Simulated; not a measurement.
# Ir8Mg4, PBE: a self-consistent calculation at fixed positions

Program: an electronic-structure code (development build), plane waves with its own PAW datasets. The cell is strained, with displaced atoms. It was generated, and needn't be a real material.

## Input

Lengths are in Å, energies in eV and positions fractional. Keys for the starting density, mixing and convergence are left out.

```yaml
crystal:
  lattice:
    - [5.219625, -0.003906, 0.000212]
    - [-2.613195, 4.509846, -0.001443]
    - [0.000344, -0.002504, 8.46215]
  atoms:
    - { symbol: Ir, position: [0.997449, 0.977454, 0.001648] }
    - { symbol: Ir, position: [0.995349, 0.006243, 0.50235] }
    - { symbol: Ir, position: [0.829311, 0.641419, 0.238089] }
    - { symbol: Ir, position: [0.167125, 0.83259, 0.750092] }
    - { symbol: Ir, position: [0.337367, 0.173696, 0.242165] }
    - { symbol: Ir, position: [0.1737, 0.330827, 0.74927] }
    - { symbol: Ir, position: [0.82746, 0.17196, 0.244425] }
    - { symbol: Ir, position: [0.65174, 0.826, 0.743488] }
    - { symbol: Mg, position: [0.335092, 0.660463, 0.053848] }
    - { symbol: Mg, position: [0.659491, 0.340451, 0.570183] }
    - { symbol: Mg, position: [0.326178, 0.669515, 0.443323] }
    - { symbol: Mg, position: [0.66727, 0.333416, 0.934477] }
kpoints:
  mp_grid: { grid: [4, 4, 2], shift: [0.0, 0.5, 0.0] }
magnetization:
  spin_polarized: false
scf:
  occupations: { method: fermi_dirac }
  lower_state_search: "off"
hamiltonian:
  pseudopotentials: { kind: paw }
  xc: pbe
basis:
  ecutwfc: 420
```

## Result

- Free energy: -103180.8437 eV per cell, -8598.4036 eV per atom (its zero depends on the PAW datasets)
- Energy extrapolated to zero smearing: -103180.7031 eV per cell
- Valence electrons: 176
- k-points at the start of the run: 16
- Spin: not polarised

Electrons near each atom are the smooth valence density's integral over a sphere (radii in Å: Ir 1.40, Mg 1.40). The spheres may overlap, only waves up to 11 Å⁻¹ are summed, and the values aren't ionic charges.

| Atom | Electrons |
|---|---|
| Ir 1 | 16.18 |
| Ir 2 | 16.08 |
| Ir 3 | 16.22 |
| Ir 4 | 16.21 |
| Ir 5 | 16.18 |
| Ir 6 | 16.21 |
| Ir 7 | 16.18 |
| Ir 8 | 16.20 |
| Mg 9 | 8.95 |
| Mg 10 | 8.94 |
| Mg 11 | 8.91 |
| Mg 12 | 8.96 |

Long-wave Fourier components of the smooth valence density, as its integral over the cell times exp(-iG·r), in electrons:

| h k l | d, Å | Re | Im |
|---|---|---|---|
| 0 0 1 | 8.462 | 1.97 | 1.51 |
| 1 -1 0 | 4.520 | 21.5 | -2.37 |
| 1 0 0 | 4.514 | 20.5 | -0.12 |
| 0 1 0 | 4.508 | 19.5 | -0.01 |
| 0 0 2 | 4.231 | -27.9 | -5.98 |
| 1 -1 1 | 3.988 | -11.8 | -1.40 |
| 1 -1 -1 | 3.986 | 12.1 | -5.07 |
| 1 0 -1 | 3.983 | -12.0 | 1.83 |
| 1 0 1 | 3.983 | 13.0 | -0.68 |
| 0 1 -1 | 3.980 | 12.3 | -0.22 |
| 0 1 1 | 3.978 | -13.5 | 2.65 |
| 1 -1 2 | 3.090 | 0.74 | -1.13 |
| 1 -1 -2 | 3.088 | 3.21 | 3.93 |
| 1 0 -2 | 3.087 | -0.04 | -0.57 |

This state isn't known to be the ground state.
